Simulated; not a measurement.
# As2O6Ba6B2, PBE: a self-consistent calculation at fixed positions

Program: an electronic-structure code (development build), plane waves with its own PAW datasets. The cell is strained, with displaced atoms. It was generated, and needn't be a real material.

## Input

Lengths are in Å, energies in eV and positions fractional. Keys for the starting density, mixing and convergence are left out.

```yaml
crystal:
  lattice:
    - [5.459311, 0.015866, -0.019807]
    - [-2.715915, 4.70659, -0.004123]
    - [-0.048752, -0.039864, 13.343965]
  atoms:
    - { symbol: As, position: [0.014002, 0.018232, 0.003371] }
    - { symbol: As, position: [0.01075, 0.00938, 0.499905] }
    - { symbol: O, position: [0.489382, 0.043733, 0.251014] }
    - { symbol: O, position: [0.474521, 0.533555, 0.750199] }
    - { symbol: O, position: [0.949128, 0.481005, 0.256143] }
    - { symbol: O, position: [0.479011, 0.952766, 0.746267] }
    - { symbol: O, position: [0.519434, 0.479799, 0.245268] }
    - { symbol: O, position: [0.04129, 0.535355, 0.760684] }
    - { symbol: Ba, position: [0.328414, 0.659778, 0.10355] }
    - { symbol: Ba, position: [0.683407, 0.333634, 0.589685] }
    - { symbol: Ba, position: [0.32264, 0.682537, 0.405528] }
    - { symbol: Ba, position: [0.668949, 0.324664, 0.902503] }
    - { symbol: B, position: [0.353706, 0.676085, 0.760565] }
    - { symbol: B, position: [0.669647, 0.324877, 0.253114] }
    - { symbol: Ba, position: [0.014362, 0.020322, 0.257933] }
    - { symbol: Ba, position: [0.008534, 0.994667, 0.752826] }
kpoints:
  mp_grid: { grid: [4, 4, 2], shift: [0.5, 0.5, 0.0] }
magnetization:
  spin_polarized: false
scf:
  occupations: { method: fermi_dirac }
  lower_state_search: "off"
hamiltonian:
  pseudopotentials: { kind: paw }
  xc: pbe
basis:
  ecutwfc: 420
```

## Result

- Free energy: -49146.2278 eV per cell, -3071.6392 eV per atom (its zero depends on the PAW datasets)
- Energy extrapolated to zero smearing: -49146.2269 eV per cell
- Valence electrons: 132
- k-points at the start of the run: 16
- Spin: not polarised

Electrons near each atom are the smooth valence density's integral over a sphere (radii in Å: As 1.40, O 0.95, Ba 1.40, B 1.15). The spheres may overlap, only waves up to 11 Å⁻¹ are summed, and the values aren't ionic charges.

| Atom | Electrons |
|---|---|
| As 1 | 14.07 |
| As 2 | 14.11 |
| O 3 | 5.91 |
| O 4 | 5.98 |
| O 5 | 5.92 |
| O 6 | 5.92 |
| O 7 | 5.82 |
| O 8 | 5.79 |
| Ba 9 | 7.40 |
| Ba 10 | 7.36 |
| Ba 11 | 7.39 |
| Ba 12 | 7.39 |
| B 13 | 5.88 |
| B 14 | 5.50 |
| Ba 15 | 7.46 |
| Ba 16 | 7.44 |

Long-wave Fourier components of the smooth valence density, as the integral over the cell of the density times exp(-iG·r), in electrons:

| h k l | d, Å | Re | Im |
|---|---|---|---|
| 0 0 1 | 13.344 | -0.49 | -0.83 |
| 0 0 2 | 6.672 | -16.3 | 1.59 |
| 1 0 0 | 4.736 | 13.5 | -3.68 |
| 0 1 0 | 4.714 | 13.4 | -1.68 |
| 1 -1 0 | 4.713 | 11.2 | -1.06 |
| 1 0 -1 | 4.477 | 3.54 | -0.51 |
| 0 1 -1 | 4.453 | -1.66 | -1.04 |
| 1 0 1 | 4.450 | -4.53 | -0.62 |
| 1 -1 -1 | 4.448 | -0.24 | 1.51 |
| 0 0 3 | 4.448 | -1.97 | -0.56 |
| 1 -1 1 | 4.439 | 2.11 | 0.33 |
| 0 1 1 | 4.437 | -0.30 | -0.88 |
| 1 0 -2 | 3.879 | 22.8 | -1.12 |
| 0 1 -2 | 3.861 | 22.1 | -3.09 |

This state isn't known to be the ground state.
